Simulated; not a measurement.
# Hg2Sb2O4Cl2, a composed functional: a self-consistent calculation at fixed positions

Program: an electronic-structure code (development build), plane waves with its own PAW datasets. The cell is a known structure type with other elements put in, at an estimated volume. It was generated, and needn't be a real material.

## Input

Lengths are in Å, energies in eV and positions fractional. Keys for the starting density, mixing and convergence are left out.

```yaml
crystal:
  lattice:
    - [5.539387, 0.0, 0.0]
    - [2.769694, -6.052989, 0.0]
    - [0.0, 0.0, -5.386147]
  atoms:
    - { symbol: Hg, position: [0.3812, 0.2376, 0.75] }
    - { symbol: Hg, position: [0.6188, 0.7624, 0.25] }
    - { symbol: Sb, position: [0.0795, 0.841, 0.75] }
    - { symbol: Sb, position: [0.9205, 0.159, 0.25] }
    - { symbol: O, position: [0.2183, 0.0, 0.0] }
    - { symbol: O, position: [0.7817, 0.0, 0.5] }
    - { symbol: O, position: [0.7817, 0.0, 0.0] }
    - { symbol: O, position: [0.2183, 0.0, 0.5] }
    - { symbol: Cl, position: [0.7458, 0.5084, 0.75] }
    - { symbol: Cl, position: [0.2542, 0.4916, 0.25] }
kpoints:
  mp_grid: { grid: [2, 2, 2], shift: [0, 0, 0] }
magnetization:
  spin_polarized: false
scf:
  occupations: { method: fermi_dirac }
hamiltonian:
  pseudopotentials: { kind: paw }
  xc:
    exchange: pbe
    correlation: pbe
    exx: { coeff: 0.142, omega: 0.208 }
basis:
  ecutwfc: 420
```

## Result

The hybrid ran on the mesh above. Its free energy and density were then corrected to a 4×3×4 mesh, by adding the change that a PBE run showed between the two meshes.

- Free energy: -45030.6551 eV per cell, -4503.0655 eV per atom (its zero depends on the PAW datasets)
- Valence electrons: 108
- k-points at the start of the run: 6
- Spin: not polarised

Electrons near each atom are the smooth valence density's integral over a sphere (radii in Å: Hg 1.40, Sb 1.40, O 0.95, Cl 1.28). The spheres may overlap, only waves up to 11 Å⁻¹ are summed, and the values aren't ionic charges.

| Atom | Electrons |
|---|---|
| Hg 1 | 18.21 |
| Hg 2 | 18.21 |
| Sb 3 | 13.36 |
| Sb 4 | 13.36 |
| O 5 | 5.72 |
| O 6 | 5.72 |
| O 7 | 5.72 |
| O 8 | 5.72 |
| Cl 9 | 6.15 |
| Cl 10 | 6.15 |

Long-wave Fourier components of the smooth valence density, as its integral over the cell times exp(-iG·r), in electrons:

| h k l | d, Å | Re | Im |
|---|---|---|---|
| 0 1 0 | 6.053 | 27.0 | 0.00 |
| 1 0 0 | 5.037 | 0.56 | 0.00 |
| 1 1 0 | 5.037 | 0.56 | 0.00 |
| 0 1 1 | 4.024 | 11.4 | 0.00 |
| 0 1 -1 | 4.024 | -11.4 | 0.00 |
| 1 0 1 | 3.679 | 20.4 | 0.00 |
| 1 0 -1 | 3.679 | -20.4 | 0.00 |
| 1 1 1 | 3.679 | -20.4 | 0.00 |
| 1 1 -1 | 3.679 | 20.4 | 0.00 |
| 1 2 0 | 3.262 | 21.8 | 0.00 |
| 1 -1 0 | 3.262 | 21.8 | 0.00 |
| 0 2 0 | 3.026 | -7.13 | 0.00 |
| 1 2 1 | 2.790 | -41.2 | 0.00 |
| 1 2 -1 | 2.790 | 41.2 | 0.00 |

This state isn't known to be the ground state.
